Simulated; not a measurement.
# Tl2Rh4O4, PBE: a self-consistent calculation at fixed positions

Program: an electronic-structure code (development build), plane waves with its own PAW datasets. The cell is a known structure type with other elements put in, then strained and with its atoms displaced. It was generated, and needn't be a real material.

## Input

Lengths are in Å, energies in eV and positions fractional. Keys for the starting density, mixing and convergence are left out.

```yaml
crystal:
  lattice:
    - [0.000579, 6.120833, 0.071091]
    - [5.542503, 0.000528, 0.027272]
    - [2.749418, 3.008032, -4.422813]
  atoms:
    - { symbol: Tl, position: [0.292177, 0.056728, 0.838928] }
    - { symbol: Tl, position: [0.635281, 0.895969, 0.231877] }
    - { symbol: Rh, position: [0.556595, 0.485249, 0.003271] }
    - { symbol: Rh, position: [0.9993, 0.511725, 0.009421] }
    - { symbol: O, position: [0.833328, 0.298219, 0.40969] }
    - { symbol: O, position: [0.267166, 0.250582, 0.433174] }
    - { symbol: O, position: [0.132621, 0.671309, 0.600137] }
    - { symbol: O, position: [0.705996, 0.700789, 0.589363] }
    - { symbol: Rh, position: [0.99718, 0.964605, 0.502953] }
    - { symbol: Rh, position: [0.029229, 0.523452, 0.481114] }
kpoints:
  mp_grid: { grid: [4, 4, 4], shift: [0.5, 0.5, 0.0] }
magnetization:
  spin_polarized: false
scf:
  occupations: { method: gaussian, width: 0.0216 }
  lower_state_search: "off"
hamiltonian:
  pseudopotentials: { kind: paw }
  xc: pbe
basis:
  ecutwfc: 420
```

## Result

- Free energy: -50759.6388 eV per cell, -5075.9639 eV per atom (its zero depends on the PAW datasets)
- Energy extrapolated to zero smearing: -50759.6380 eV per cell
- Valence electrons: 118
- k-points at the start of the run: 32
- Spin: not polarised

Electrons near each atom are the smooth valence density's integral over a sphere (radii in Å: Tl 1.40, Rh 1.40, O 0.95). The spheres may overlap, only waves up to 11 Å⁻¹ are summed, and the values aren't ionic charges.

| Atom | Electrons |
|---|---|
| Tl 1 | 11.25 |
| Tl 2 | 11.28 |
| Rh 3 | 16.44 |
| Rh 4 | 16.79 |
| O 5 | 5.75 |
| O 6 | 5.68 |
| O 7 | 6.20 |
| O 8 | 5.74 |
| Rh 9 | 16.91 |
| Rh 10 | 17.45 |

Long-wave Fourier components of the smooth valence density, as its integral over the cell times exp(-iG·r), in electrons:

| h k l | d, Å | Re | Im |
|---|---|---|---|
| 1 0 0 | 5.106 | 23.9 | 1.11 |
| 1 0 1 | 4.996 | -17.2 | 5.34 |
| 0 1 0 | 4.732 | -16.6 | 6.67 |
| 0 1 1 | 4.690 | -18.3 | -3.74 |
| 0 0 1 | 4.471 | -11.3 | -2.95 |
| 1 1 1 | 4.108 | 4.57 | -6.84 |
| 1 -1 0 | 4.108 | -1.03 | -9.72 |
| 1 1 0 | 3.060 | -14.6 | -1.39 |
| 2 0 1 | 3.060 | -0.20 | -6.34 |
| 1 -1 -1 | 3.038 | -15.0 | -9.34 |
| 1 -1 1 | 3.012 | 12.3 | -2.71 |
| 1 1 2 | 2.991 | 14.5 | 1.53 |
| 0 2 1 | 2.771 | 28.7 | 1.31 |
| 1 0 -1 | 2.705 | -31.7 | 0.81 |

This state isn't known to be the ground state.
